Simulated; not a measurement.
# Na5SeCoO2, RPBE: a self-consistent calculation at fixed positions

Program: an electronic-structure code (development build), plane waves with its own PAW datasets. The cell is disordered. It was generated, and needn't be a real material.

## Input

Lengths are in Å, energies in eV and positions fractional. Keys for the starting density, mixing and convergence are left out.

```yaml
crystal:
  lattice:
    - [6.386148, -1.753117, 0.417068]
    - [-0.170673, 5.387652, -0.452185]
    - [-1.282018, -0.401285, 5.633551]
  atoms:
    - { symbol: Na, position: [0.800987, 0.384563, 0.391282] }
    - { symbol: Se, position: [0.923331, 0.926208, 0.388395] }
    - { symbol: Na, position: [0.746721, 0.989667, 0.803947] }
    - { symbol: Na, position: [0.238836, 0.706483, 0.727193] }
    - { symbol: Na, position: [0.424825, 0.855935, 0.272916] }
    - { symbol: Na, position: [0.443607, 0.313043, 0.930806] }
    - { symbol: Co, position: [0.204585, 0.326743, 0.307853] }
    - { symbol: O, position: [0.523941, 0.561955, 0.537539] }
    - { symbol: O, position: [0.03679, 0.417882, 0.982245] }
kpoints:
  mp_grid: { grid: [3, 4, 3], shift: [0.5, 0.5, 0.0] }
magnetization:
  spin_polarized: false
scf:
  occupations: { method: fermi_dirac, width: 0.057 }
  lower_state_search: "off"
hamiltonian:
  pseudopotentials: { kind: paw }
  xc: rpbe
basis:
  ecutwfc: 420
```

## Result

- Free energy: -19188.6136 eV per cell, -2132.0682 eV per atom (its zero depends on the PAW datasets)
- Energy extrapolated to zero smearing: -19188.5457 eV per cell
- Valence electrons: 90
- k-points at the start of the run: 18
- Spin: not polarised

Electrons near each atom are the smooth valence density's integral over a sphere (radii in Å: Na 1.40, Se 1.40, Co 1.39, O 0.95). The spheres may overlap, only waves up to 11 Å⁻¹ are summed, and the values aren't ionic charges.

| Atom | Electrons |
|---|---|
| Na 1 | 8.29 |
| Se 2 | 14.95 |
| Na 3 | 8.26 |
| Na 4 | 8.26 |
| Na 5 | 8.26 |
| Na 6 | 8.22 |
| Co 7 | 16.15 |
| O 8 | 5.45 |
| O 9 | 5.41 |

Long-wave Fourier components of the smooth valence density, as its integral over the cell times exp(-iG·r), in electrons:

| h k l | d, Å | Re | Im |
|---|---|---|---|
| 1 0 0 | 6.221 | 5.56 | -7.51 |
| 0 0 1 | 5.631 | -14.9 | -15.9 |
| 0 1 0 | 5.064 | -3.04 | -6.03 |
| 1 -1 0 | 4.754 | 10.2 | 18.7 |
| 1 0 -1 | 4.627 | -0.73 | 3.96 |
| 0 1 -1 | 4.191 | 7.71 | -8.34 |
| 1 0 1 | 3.834 | -13.3 | -14.3 |
| 1 -1 1 | 3.704 | -7.24 | -12.2 |
| 1 -1 -1 | 3.564 | -12.9 | 8.82 |
| 0 1 1 | 3.448 | -11.8 | -7.99 |
| 1 1 0 | 3.422 | 0.99 | 11.3 |
| 1 1 -1 | 3.285 | 1.08 | -6.66 |
| 2 -1 0 | 3.144 | 9.83 | 6.02 |
| 2 0 0 | 3.111 | -5.62 | 11.5 |

This state isn't known to be the ground state.
